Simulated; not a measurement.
# ZnLa, a composed functional: a self-consistent calculation at fixed positions

Program: an electronic-structure code (development build), plane waves with its own PAW datasets. The cell is a known structure type with other elements put in, at an estimated volume. It was generated, and needn't be a real material.

## Input

Lengths are in Å, energies in eV and positions fractional. Keys for the starting density, mixing and convergence are left out.

```yaml
crystal:
  lattice:
    - [3.752925, 0.0, 0.0]
    - [0.0, 3.752925, 0.0]
    - [0.0, 0.0, 3.752925]
  atoms:
    - { symbol: Zn, position: [0.0, 0.0, 0.0] }
    - { symbol: La, position: [0.5, 0.5, 0.5] }
kpoints:
  mp_grid: { grid: [3, 3, 3], shift: [0, 0, 0] }
magnetization:
  spin_polarized: false
scf:
  occupations: { method: fermi_dirac }
hamiltonian:
  pseudopotentials: { kind: paw }
  xc: { preset: r2scan0, exx: 0.062 }
basis:
  ecutwfc: 500
```

## Result

The hybrid ran on the mesh above. Its free energy and density were then corrected to a 5×5×5 mesh, by adding the change that an r2SCAN run showed between the two meshes.

- Free energy: -9590.5853 eV per cell, -4795.2926 eV per atom (its zero depends on the PAW datasets)
- Valence electrons: 23
- k-points at the start of the run: 4
- Spin: not polarised

Electrons near each atom are the smooth valence density's integral over a sphere (radii in Å: Zn 1.40, La 1.40). The spheres may overlap, only waves up to 11 Å⁻¹ are summed, and the values aren't ionic charges.

| Atom | Electrons |
|---|---|
| Zn 1 | 11.22 |
| La 2 | 8.19 |

Long-wave Fourier components of the smooth valence density, as its integral over the cell times exp(-iG·r), in electrons:

| h k l | d, Å | Re | Im |
|---|---|---|---|
| 0 0 1 | 3.753 | 4.01 | 0.00 |
| 0 1 0 | 3.753 | 4.01 | 0.00 |
| 1 0 0 | 3.753 | 4.01 | 0.00 |
| 0 1 1 | 2.654 | 10.9 | 0.00 |
| 0 1 -1 | 2.654 | 10.9 | 0.00 |
| 1 0 1 | 2.654 | 10.9 | 0.00 |
| 1 0 -1 | 2.654 | 10.9 | 0.00 |
| 1 1 0 | 2.654 | 10.9 | 0.00 |
| 1 -1 0 | 2.654 | 10.9 | 0.00 |
| 1 1 1 | 2.167 | 4.81 | 0.00 |
| 1 1 -1 | 2.167 | 4.81 | 0.00 |
| 1 -1 1 | 2.167 | 4.81 | 0.00 |
| 1 -1 -1 | 2.167 | 4.81 | 0.00 |
| 0 0 2 | 1.877 | 7.13 | 0.00 |

This state isn't known to be the ground state.
